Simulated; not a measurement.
# Cs2F6Co, PBE: a self-consistent calculation at fixed positions

Program: an electronic-structure code (development build), plane waves with its own PAW datasets. The cell is strained, with displaced atoms. It was generated, and needn't be a real material.

## Input

Lengths are in Å, energies in eV and positions fractional. Keys for the starting density, mixing and convergence are left out.

```yaml
crystal:
  lattice:
    - [0.042531, 4.537701, 4.531967]
    - [4.553016, 0.040264, 4.534234]
    - [4.548332, 4.535283, 0.044948]
  atoms:
    - { symbol: Cs, position: [0.251084, 0.236323, 0.22548] }
    - { symbol: Cs, position: [0.758384, 0.740555, 0.736241] }
    - { symbol: F, position: [0.795543, 0.206991, 0.191441] }
    - { symbol: F, position: [0.157461, 0.816305, 0.193173] }
    - { symbol: F, position: [0.204769, 0.819242, 0.780988] }
    - { symbol: F, position: [0.807816, 0.189661, 0.80118] }
    - { symbol: F, position: [0.188703, 0.199017, 0.786502] }
    - { symbol: F, position: [0.779049, 0.829232, 0.200171] }
    - { symbol: Co, position: [0.017045, 0.025182, 0.990551] }
kpoints:
  mp_grid: { grid: [4, 4, 4], shift: [0.0, 0.0, 0.0] }
magnetization:
  spin_polarized: false
scf:
  occupations: { method: gaussian, width: 0.0583 }
  lower_state_search: "off"
hamiltonian:
  pseudopotentials: { kind: paw }
  xc: pbe
basis:
  ecutwfc: 420
```

## Result

- Free energy: -21319.7805 eV per cell, -2368.8645 eV per atom (its zero depends on the PAW datasets)
- Energy extrapolated to zero smearing: -21319.7574 eV per cell
- Valence electrons: 77
- k-points at the start of the run: 36
- Spin: not polarised

Electrons near each atom are the smooth valence density's integral over a sphere (radii in Å: Cs 1.40, F 0.96, Co 1.39). The spheres may overlap, only waves up to 11 Å⁻¹ are summed, and the values aren't ionic charges.

| Atom | Electrons |
|---|---|
| Cs 1 | 6.67 |
| Cs 2 | 6.69 |
| F 3 | 6.72 |
| F 4 | 6.85 |
| F 5 | 6.66 |
| F 6 | 6.68 |
| F 7 | 6.86 |
| F 8 | 6.65 |
| Co 9 | 20.29 |

Long-wave Fourier components of the smooth valence density, as the integral over the cell of the density times exp(-iG·r), in electrons:

| h k l | d, Å | Re | Im |
|---|---|---|---|
| 1 1 1 | 5.267 | 28.7 | -2.05 |
| 0 1 0 | 5.205 | 29.5 | -3.17 |
| 1 0 0 | 5.202 | 28.2 | -0.40 |
| 0 0 1 | 5.198 | 26.6 | 1.46 |
| 0 1 1 | 4.529 | 18.7 | -4.10 |
| 1 0 1 | 4.516 | 20.3 | 0.18 |
| 1 1 0 | 4.510 | 18.7 | -4.22 |
| 1 2 1 | 3.213 | 13.4 | -0.92 |
| 1 1 2 | 3.211 | 12.8 | -0.71 |
| 2 1 1 | 3.206 | 14.5 | -5.82 |
| 1 -1 0 | 3.185 | 14.0 | 0.43 |
| 1 0 -1 | 3.179 | 11.1 | -1.80 |
| 0 1 -1 | 3.176 | 13.1 | -3.49 |
| 1 2 2 | 2.746 | 12.1 | -2.93 |

This state isn't known to be the ground state. Spin polarisation was switched off, and a magnetic state may lie much lower.
